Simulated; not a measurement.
# Sn2Y2Au2, a composed functional: a self-consistent calculation at fixed positions

Program: an electronic-structure code (development build), plane waves with its own PAW datasets. The cell is a slab in vacuum. It was generated, and needn't be a real material.

## Input

Lengths are in Å, energies in eV and positions fractional. Keys for the starting density, mixing and convergence are left out.

```yaml
crystal:
  lattice:
    - [4.741319, 0.0, 0.0]
    - [2.382001, 4.082837, 0.0]
    - [0.0, 0.0, 15.690125]
  atoms:
    - { symbol: Sn, position: [0.690337, 0.707756, 0.28478] }
    - { symbol: Sn, position: [0.336395, 0.324121, 0.039654] }
    - { symbol: "Y", position: [0.952763, 0.033616, 0.188053] }
    - { symbol: "Y", position: [0.039566, 0.957479, 0.42694] }
    - { symbol: Au, position: [0.665328, 0.658157, 0.103978] }
    - { symbol: Au, position: [0.359544, 0.367283, 0.329203] }
kpoints:
  mp_grid: { grid: [5, 5, 1], shift: [0.0, 0.0, 0.0] }
magnetization:
  spin_polarized: false
scf:
  occupations: { method: fermi_dirac }
  lower_state_search: "off"
hamiltonian:
  pseudopotentials: { kind: paw }
  xc: { exchange: { rpbe: 0.79, slater: 0.21 }, correlation: vwn5 }
basis:
  ecutwfc: 420
```

## Result

- Free energy: -46178.9849 eV per cell, -7696.4975 eV per atom (its zero depends on the PAW datasets)
- Energy extrapolated to zero smearing: -46178.8703 eV per cell
- Valence electrons: 88
- k-points at the start of the run: 13
- Spin: not polarised

Electrons near each atom are the smooth valence density's integral over a sphere (radii in Å: Sn 1.40, Y 1.40, Au 1.40). The spheres may overlap, only waves up to 11 Å⁻¹ are summed, and the values aren't ionic charges.

| Atom | Electrons |
|---|---|
| Sn 1 | 12.43 |
| Sn 2 | 12.13 |
| Y 3 | 8.88 |
| Y 4 | 8.74 |
| Au 5 | 17.93 |
| Au 6 | 17.93 |

Long-wave Fourier components of the smooth valence density, as its integral over the cell times exp(-iG·r), in electrons:

| h k l | d, Å | Re | Im |
|---|---|---|---|
| 0 0 1 | 15.690 | 10.8 | -58.9 |
| 0 0 2 | 7.845 | -6.44 | -1.92 |
| 0 0 3 | 5.230 | 16.3 | -17.2 |
| 1 1 0 | 4.105 | -8.38 | 4.72 |
| 1 0 0 | 4.095 | -12.3 | 2.45 |
| 0 1 0 | 4.083 | -11.5 | 2.48 |
| 1 1 1 | 3.971 | -9.28 | -1.95 |
| 1 1 -1 | 3.971 | -12.4 | -13.0 |
| 1 0 1 | 3.962 | -2.98 | 15.4 |
| 1 0 -1 | 3.962 | -14.8 | -1.16 |
| 0 1 1 | 3.951 | -3.87 | 9.59 |
| 0 1 -1 | 3.951 | -13.2 | -5.97 |
| 0 0 4 | 3.922 | -8.23 | -22.6 |
| 1 1 2 | 3.637 | -15.4 | 5.35 |

This state isn't known to be the ground state.
